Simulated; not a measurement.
# C4B5H4, PBE: a self-consistent calculation at fixed positions

Program: an electronic-structure code (development build), plane waves with its own PAW datasets. The cell is a known structure type with other elements put in, then strained and with its atoms displaced. It was generated, and needn't be a real material.

## Input

Lengths are in Å, energies in eV and positions fractional. Keys for the starting density, mixing and convergence are left out.

```yaml
crystal:
  lattice:
    - [4.171062, 2.907092, -0.126998]
    - [4.295222, -3.084933, 0.03499]
    - [2.835384, 0.069542, -4.812622]
  atoms:
    - { symbol: C, position: [0.701786, 0.691063, 0.23754] }
    - { symbol: B, position: [0.351683, 0.327644, 0.544648] }
    - { symbol: C, position: [0.418363, 0.438285, 0.666661] }
    - { symbol: B, position: [0.724018, 0.682903, 0.677254] }
    - { symbol: B, position: [0.998695, 0.974788, 0.807284] }
    - { symbol: C, position: [0.906655, 0.914641, 0.097798] }
    - { symbol: B, position: [4.6e-05, 0.981593, 0.216985] }
    - { symbol: B, position: [0.328234, 0.371929, 0.935432] }
    - { symbol: C, position: [0.623127, 0.626758, 0.505709] }
    - { symbol: H, position: [0.137141, 0.13805, 0.706199] }
    - { symbol: H, position: [0.234569, 0.232399, 0.039215] }
    - { symbol: H, position: [0.644352, 0.65519, 0.127283] }
    - { symbol: H, position: [0.826499, 0.850396, 0.461958] }
kpoints:
  mp_grid: { grid: [4, 4, 4], shift: [0.5, 0.5, 0.0] }
magnetization:
  spin_polarized: false
scf:
  occupations: { method: fermi_dirac }
  lower_state_search: "off"
hamiltonian:
  pseudopotentials: { kind: paw }
  xc: pbe
basis:
  ecutwfc: 420
```

## Result

- Free energy: -1820.2833 eV per cell, -140.0218 eV per atom (its zero depends on the PAW datasets)
- Energy extrapolated to zero smearing: -1820.2159 eV per cell
- Valence electrons: 35
- k-points at the start of the run: 32
- Spin: not polarised

Electrons near each atom are the smooth valence density's integral over a sphere (radii in Å: C 1.06, B 1.15, H 0.66). The spheres may overlap, only waves up to 11 Å⁻¹ are summed, and the values aren't ionic charges.

| Atom | Electrons |
|---|---|
| C 1 | 4.84 |
| B 2 | 3.36 |
| C 3 | 5.16 |
| B 4 | 3.20 |
| B 5 | 3.28 |
| C 6 | 4.97 |
| B 7 | 3.75 |
| B 8 | 3.88 |
| C 9 | 5.02 |
| H 10 | 0.90 |
| H 11 | 1.09 |
| H 12 | 1.17 |
| H 13 | 0.90 |

Long-wave Fourier components of the smooth valence density, as its integral over the cell times exp(-iG·r), in electrons:

| h k l | d, Å | Re | Im |
|---|---|---|---|
| 0 0 1 | 4.776 | -1.37 | 0.92 |
| 0 1 0 | 4.761 | -2.14 | 4.74 |
| 1 0 0 | 4.473 | -1.29 | 3.92 |
| 1 0 1 | 4.082 | 11.5 | -4.75 |
| 1 1 1 | 4.074 | -0.74 | 4.85 |
| 0 1 1 | 4.024 | 10.6 | -4.97 |
| 1 1 0 | 3.618 | 0.09 | 2.27 |
| 1 -1 0 | 2.991 | 18.8 | -0.09 |
| 0 1 -1 | 2.960 | 0.38 | 2.02 |
| 1 0 -1 | 2.799 | 0.21 | 1.24 |
| 1 1 2 | 2.755 | -0.17 | 0.79 |
| 1 -1 1 | 2.599 | -0.82 | 0.41 |
| 1 2 1 | 2.593 | 3.30 | 0.66 |
| 1 0 2 | 2.518 | -0.24 | -0.30 |

This state isn't known to be the ground state.
